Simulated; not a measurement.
# CeSe2Rb, a composed functional: a self-consistent calculation at fixed positions

Program: an electronic-structure code (development build), plane waves with its own PAW datasets. The cell is a known structure type with other elements put in, then strained and with its atoms displaced. It was generated, and needn't be a real material.

## Input

Lengths are in Å, energies in eV and positions fractional. Keys for the starting density, mixing and convergence are left out.

```yaml
crystal:
  lattice:
    - [2.216807, 3.787027, -0.022859]
    - [-2.096563, 3.717604, -0.007966]
    - [-0.06678, -2.533448, 7.584569]
  atoms:
    - { symbol: Ce, position: [0.471289, 0.525266, 0.500323] }
    - { symbol: Se, position: [0.213744, 0.259566, 0.729424] }
    - { symbol: Se, position: [0.730854, 0.784144, 0.319509] }
    - { symbol: Rb, position: [0.028832, 0.002188, 0.99757] }
kpoints:
  mp_grid: { grid: [5, 5, 3], shift: [0.0, 0.5, 0.5] }
magnetization:
  spin_polarized: false
scf:
  occupations: { method: fermi_dirac, width: 0.0136 }
  lower_state_search: "off"
hamiltonian:
  pseudopotentials: { kind: paw }
  xc:
    exchange: { pbe: { weight: 1.0, kappa: 0.735, mu: 0.1383 } }
    correlation: { pbe: { weight: 1.0, beta: 0.0674 } }
basis:
  ecutwfc: 420
```

## Result

- Free energy: -20563.9845 eV per cell, -5140.9961 eV per atom (its zero depends on the PAW datasets)
- Energy extrapolated to zero smearing: -20563.9759 eV per cell
- Valence electrons: 53
- k-points at the start of the run: 38
- Spin: not polarised

Electrons near each atom are the smooth valence density's integral over a sphere (radii in Å: Ce 1.40, Se 1.40, Rb 1.40). The spheres may overlap, only waves up to 11 Å⁻¹ are summed, and the values aren't ionic charges.

| Atom | Electrons |
|---|---|
| Ce 1 | 9.31 |
| Se 2 | 15.06 |
| Se 3 | 15.15 |
| Rb 4 | 7.51 |

Long-wave Fourier components of the smooth valence density, as its integral over the cell times exp(-iG·r), in electrons:

| h k l | d, Å | Re | Im |
|---|---|---|---|
| 0 0 1 | 7.574 | -10.6 | 1.46 |
| 0 0 2 | 3.787 | -8.43 | 6.53 |
| 1 0 0 | 3.733 | 0.45 | -1.84 |
| 1 1 -1 | 3.705 | 2.72 | -0.50 |
| 0 1 0 | 3.641 | 1.15 | 0.60 |
| 1 0 -1 | 3.607 | -11.6 | -7.56 |
| 1 1 0 | 3.553 | -13.2 | -1.75 |
| 0 1 -1 | 3.506 | -12.8 | -1.43 |
| 1 1 -2 | 3.142 | 28.5 | 6.06 |
| 1 0 1 | 3.139 | 30.5 | 0.58 |
| 0 1 1 | 3.095 | 29.1 | -6.77 |
| 1 0 -2 | 2.926 | 8.96 | 3.24 |
| 1 1 1 | 2.881 | 8.09 | -1.79 |
| 0 1 -2 | 2.861 | 9.50 | 2.18 |

This state isn't known to be the ground state.
